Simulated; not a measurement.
# EuF3Cs, PBE +U with spin-orbit coupling: a self-consistent calculation at fixed positions

Program: an electronic-structure code (development build), plane waves with its own PAW datasets. The cell is a known structure type with other elements put in, at an estimated volume. It was generated, and needn't be a real material.

## Input

Lengths are in Å, energies in eV and positions fractional. Keys for the starting density, mixing and convergence are left out.

```yaml
crystal:
  lattice:
    - [5.02221022, 0.0, 0.0]
    - [0.0, 5.02221022, 0.0]
    - [0.0, 0.0, 5.02221022]
  atoms:
    - { symbol: Eu, position: [0.0, 0.0, 0.0] }
    - { symbol: F, position: [0.5, 0.0, 0.0] }
    - { symbol: F, position: [0.0, 0.5, 0.0] }
    - { symbol: F, position: [0.0, 0.0, 0.5] }
    - { symbol: Cs, position: [0.5, 0.5, 0.5] }
kpoints:
  mp_grid: { grid: [4, 4, 4], shift: [0.0, 0.0, 0.0] }
magnetization:
  noncollinear: true
  spin_orbit: true
scf:
  occupations: { method: gaussian, width: 0.0822 }
hamiltonian:
  pseudopotentials: { kind: paw_fr }
  xc: pbe
  hubbard:
    projectors: all-electron-ortho-atomic
    sites: [{ species: Eu, l: f, u_eff: 4.73 }]
basis:
  ecutwfc: 420
```

## Result

- Free energy: -16876.4952 eV per cell, -3375.2990 eV per atom (its zero depends on the PAW datasets)
- Energy extrapolated to zero smearing: -16876.4714 eV per cell
- Valence electrons: 47
- k-points at the start of the run: 36 (the crystal's symmetry wasn't imposed)
- Spin: spinor wavefunctions, with every site's spin moment under 0.01 μB

Electrons near each atom are the smooth valence density's integral over a sphere (radii in Å: Eu 1.40, F 0.96, Cs 1.40). The spheres may overlap, only waves up to 11 Å⁻¹ are summed, and the values aren't ionic charges.

| Atom | Electrons |
|---|---|
| Eu 1 | 14.65 |
| F 2 | 6.66 |
| F 3 | 6.66 |
| F 4 | 6.66 |
| Cs 5 | 6.67 |

Eigenvalues of the Hubbard occupation matrices (spin and orbital together):

- Eu 1 4f: 0.00 0.00 0.00 0.00 0.01 0.01 0.35 0.35 1.00 1.00 1.00 1.00 1.00 1.00

Long-wave Fourier components of the smooth valence density, as its integral over the cell times exp(-iG·r), in electrons:

| h k l | d, Å | Re | Im |
|---|---|---|---|
| 0 0 1 | 5.022 | 14.0 | 0.00 |
| 0 1 0 | 5.022 | 14.0 | 0.00 |
| 1 0 0 | 5.022 | 14.0 | 0.00 |
| 0 1 1 | 3.551 | 9.03 | 0.00 |
| 0 1 -1 | 3.551 | 9.02 | 0.00 |
| 1 0 1 | 3.551 | 9.03 | 0.00 |
| 1 0 -1 | 3.551 | 9.02 | 0.00 |
| 1 1 0 | 3.551 | 9.02 | 0.00 |
| 1 -1 0 | 3.551 | 9.03 | 0.00 |
| 1 1 1 | 2.900 | -9.63 | 0.00 |
| 1 1 -1 | 2.900 | -9.64 | 0.00 |
| 1 -1 1 | 2.900 | -9.63 | 0.00 |
| 1 -1 -1 | 2.900 | -9.63 | 0.00 |
| 0 0 2 | 2.511 | 25.0 | 0.00 |

A later search on this cell and these settings reached a state 1467 meV per atom lower, so the state above isn't the ground state.
